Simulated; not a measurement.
# Ru2Tl2Ba2, PBE with spin-orbit coupling: a self-consistent calculation at fixed positions

Program: an electronic-structure code (development build), plane waves with its own PAW datasets. The cell is a known structure type with other elements put in, at an estimated volume. It was generated, and needn't be a real material.

## Input

Lengths are in Å, energies in eV and positions fractional. Keys for the starting density, mixing and convergence are left out.

```yaml
crystal:
  lattice:
    - [2.405655, 4.166712, 0.0]
    - [-2.405655, 4.166712, 0.0]
    - [0.0, 0.0, 9.128261]
  atoms:
    - { symbol: Ru, position: [0.0, 0.0, 0.0] }
    - { symbol: Ru, position: [0.0, 0.0, 0.5] }
    - { symbol: Tl, position: [0.3333, 0.3334, 0.75] }
    - { symbol: Tl, position: [0.6666, 0.6667, 0.25] }
    - { symbol: Ba, position: [0.3333, 0.3334, 0.25] }
    - { symbol: Ba, position: [0.6666, 0.6667, 0.75] }
kpoints:
  mp_grid: { grid: [4, 4, 2], shift: [0.0, 0.0, 0.5] }
magnetization:
  noncollinear: true
  spin_orbit: true
scf:
  occupations: { method: fermi_dirac }
hamiltonian:
  pseudopotentials: { kind: paw_fr }
  xc: pbe
basis:
  ecutwfc: 420
```

## Result

- Free energy: -46618.9396 eV per cell, -7769.8233 eV per atom (its zero depends on the PAW datasets)
- Energy extrapolated to zero smearing: -46618.7426 eV per cell
- Valence electrons: 78
- k-points at the start of the run: 7
- Spin: spinor wavefunctions, with every site's spin moment under 0.01 μB

Electrons near each atom are the smooth valence density's integral over a sphere (radii in Å: Ru 1.40, Tl 1.40, Ba 1.40). The spheres may overlap, only waves up to 11 Å⁻¹ are summed, and the values aren't ionic charges.

| Atom | Electrons |
|---|---|
| Ru 1 | 14.64 |
| Ru 2 | 14.64 |
| Tl 3 | 11.49 |
| Tl 4 | 11.49 |
| Ba 5 | 7.58 |
| Ba 6 | 7.58 |

Long-wave Fourier components of the smooth valence density, as its integral over the cell times exp(-iG·r), in electrons:

| h k l | d, Å | Re | Im |
|---|---|---|---|
| 0 0 2 | 4.564 | -5.78 | 0.00 |
| 0 1 0 | 4.167 | 9.82 | 0.00 |
| 1 0 0 | 4.167 | 9.82 | 0.00 |
| 1 1 0 | 4.167 | 9.83 | 0.00 |
| 0 1 1 | 3.791 | 6.35 | 0.00 |
| 0 1 -1 | 3.791 | -6.35 | 0.00 |
| 1 0 1 | 3.791 | 6.35 | 0.00 |
| 1 0 -1 | 3.791 | -6.35 | 0.00 |
| 1 1 1 | 3.791 | -6.35 | 0.00 |
| 1 1 -1 | 3.791 | 6.35 | 0.00 |
| 0 1 2 | 3.077 | 30.3 | 0.00 |
| 0 1 -2 | 3.077 | 30.3 | 0.00 |
| 1 0 2 | 3.077 | 30.3 | 0.00 |
| 1 0 -2 | 3.077 | 30.3 | 0.00 |

A later search on this cell and these settings reached a state 56 meV per atom lower, so the state above isn't the ground state.
